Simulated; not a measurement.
# K2TeNb6, r2SCAN: a self-consistent calculation at fixed positions

Program: an electronic-structure code (development build), plane waves with its own PAW datasets. The cell is a known structure type with other elements put in, at an estimated volume. It was generated, and needn't be a real material.

## Input

Lengths are in Å, energies in eV and positions fractional. Keys for the starting density, mixing and convergence are left out.

```yaml
crystal:
  lattice:
    - [0.0, 4.81246577, 4.81246577]
    - [4.81246577, 0.0, 4.81246577]
    - [4.81246577, 4.81246577, 0.0]
  atoms:
    - { symbol: K, position: [0.25, 0.25, 0.25] }
    - { symbol: K, position: [0.75, 0.75, 0.75] }
    - { symbol: Te, position: [0.0, 0.0, 0.0] }
    - { symbol: Nb, position: [0.7532, 0.2468, 0.2468] }
    - { symbol: Nb, position: [0.2468, 0.7532, 0.2468] }
    - { symbol: Nb, position: [0.2468, 0.7532, 0.7532] }
    - { symbol: Nb, position: [0.7532, 0.2468, 0.7532] }
    - { symbol: Nb, position: [0.2468, 0.2468, 0.7532] }
    - { symbol: Nb, position: [0.7532, 0.7532, 0.2468] }
kpoints:
  mp_grid: { grid: [3, 3, 3], shift: [0.0, 0.0, 0.0] }
magnetization:
  spin_polarized: false
scf:
  occupations: { method: fermi_dirac }
  lower_state_search: "off"
hamiltonian:
  pseudopotentials: { kind: paw }
  xc: r2scan
basis:
  ecutwfc: 500
```

## Result

- Free energy: -37442.6578 eV per cell, -4160.2953 eV per atom (its zero depends on the PAW datasets)
- Energy extrapolated to zero smearing: -37442.4195 eV per cell
- Valence electrons: 112
- k-points at the start of the run: 4
- Spin: not polarised

Electrons near each atom are the smooth valence density's integral over a sphere (radii in Å: K 1.40, Te 1.40, Nb 1.40). The spheres may overlap, only waves up to 11 Å⁻¹ are summed, and the values aren't ionic charges.

| Atom | Electrons |
|---|---|
| K 1 | 8.00 |
| K 2 | 8.00 |
| Te 3 | 15.57 |
| Nb 4 | 11.25 |
| Nb 5 | 11.25 |
| Nb 6 | 11.25 |
| Nb 7 | 11.25 |
| Nb 8 | 11.25 |
| Nb 9 | 11.25 |

Long-wave Fourier components of the smooth valence density, as its integral over the cell times exp(-iG·r), in electrons:

| h k l | d, Å | Re | Im |
|---|---|---|---|
| 0 0 1 | 5.557 | 14.7 | 0.00 |
| 0 1 0 | 5.557 | 14.7 | 0.00 |
| 1 0 0 | 5.557 | 14.7 | 0.00 |
| 1 1 1 | 5.557 | 14.7 | 0.00 |
| 0 1 1 | 4.812 | 18.6 | 0.00 |
| 1 0 1 | 4.812 | 18.6 | 0.00 |
| 1 1 0 | 4.812 | 18.6 | 0.00 |
| 1 2 1 | 3.403 | 6.38 | 0.00 |
| 2 1 1 | 3.403 | 6.38 | 0.00 |
| 0 1 -1 | 3.403 | 6.38 | 0.00 |
| 1 0 -1 | 3.403 | 6.38 | 0.00 |
| 1 1 2 | 3.403 | 6.38 | 0.00 |
| 1 -1 0 | 3.403 | 6.38 | 0.00 |
| 0 1 2 | 2.902 | 8.78 | 0.00 |

This state isn't known to be the ground state.
